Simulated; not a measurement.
# Cu2F2, a composed functional: a self-consistent calculation at fixed positions

Program: an electronic-structure code (development build), plane waves with its own PAW datasets. The cell is a known structure type with other elements put in, at an estimated volume. It was generated, and needn't be a real material.

## Input

Lengths are in Å, energies in eV and positions fractional. Keys for the starting density, mixing and convergence are left out.

```yaml
crystal:
  lattice:
    - [2.41283189, 1.78439968, 0.0]
    - [2.41283189, -1.78439968, 0.0]
    - [0.82409537, 0.0, -5.22406714]
  atoms:
    - { symbol: Cu, position: [0.5, 0.0, 0.0] }
    - { symbol: Cu, position: [0.0, 0.5, 0.5] }
    - { symbol: F, position: [0.4521, 0.5479, 0.75] }
    - { symbol: F, position: [0.5479, 0.4521, 0.25] }
kpoints:
  mp_grid: { grid: [6, 6, 4], shift: [0.0, 0.0, 0.0] }
magnetization:
  spin_polarized: false
scf:
  occupations: { method: fermi_dirac }
  lower_state_search: "off"
hamiltonian:
  pseudopotentials: { kind: paw }
  xc: { exchange: r2scan, correlation: pbe }
basis:
  ecutwfc: 500
```

## Result

- Free energy: -14878.6631 eV per cell, -3719.6658 eV per atom (its zero depends on the PAW datasets)
- Energy extrapolated to zero smearing: -14878.6479 eV per cell
- Valence electrons: 52
- k-points at the start of the run: 47
- Spin: not polarised

Electrons near each atom are the smooth valence density's integral over a sphere (radii in Å: Cu 1.40, F 0.96). The spheres may overlap, only waves up to 11 Å⁻¹ are summed, and the values aren't ionic charges.

| Atom | Electrons |
|---|---|
| Cu 1 | 18.75 |
| Cu 2 | 18.75 |
| F 3 | 6.80 |
| F 4 | 6.80 |

Long-wave Fourier components of the smooth valence density, as its integral over the cell times exp(-iG·r), in electrons:

| h k l | d, Å | Re | Im |
|---|---|---|---|
| 0 1 0 | 2.857 | -10.1 | 0.00 |
| 1 0 0 | 2.857 | -10.1 | 0.00 |
| 0 0 2 | 2.612 | 17.3 | 0.00 |
| 0 1 1 | 2.611 | 24.4 | 0.00 |
| 1 0 1 | 2.611 | -24.4 | 0.00 |
| 0 1 -1 | 2.413 | 29.1 | 0.00 |
| 1 0 -1 | 2.413 | -29.1 | 0.00 |
| 1 1 0 | 2.383 | -16.6 | 0.00 |
| 0 1 2 | 2.024 | 7.74 | 0.00 |
| 1 0 2 | 2.024 | 7.74 | 0.00 |
| 1 1 2 | 1.915 | -29.9 | 0.00 |
| 0 1 -2 | 1.844 | 7.02 | 0.00 |
| 1 0 -2 | 1.844 | 7.02 | 0.00 |
| 1 -1 0 | 1.784 | -15.3 | 0.00 |

This state isn't known to be the ground state.
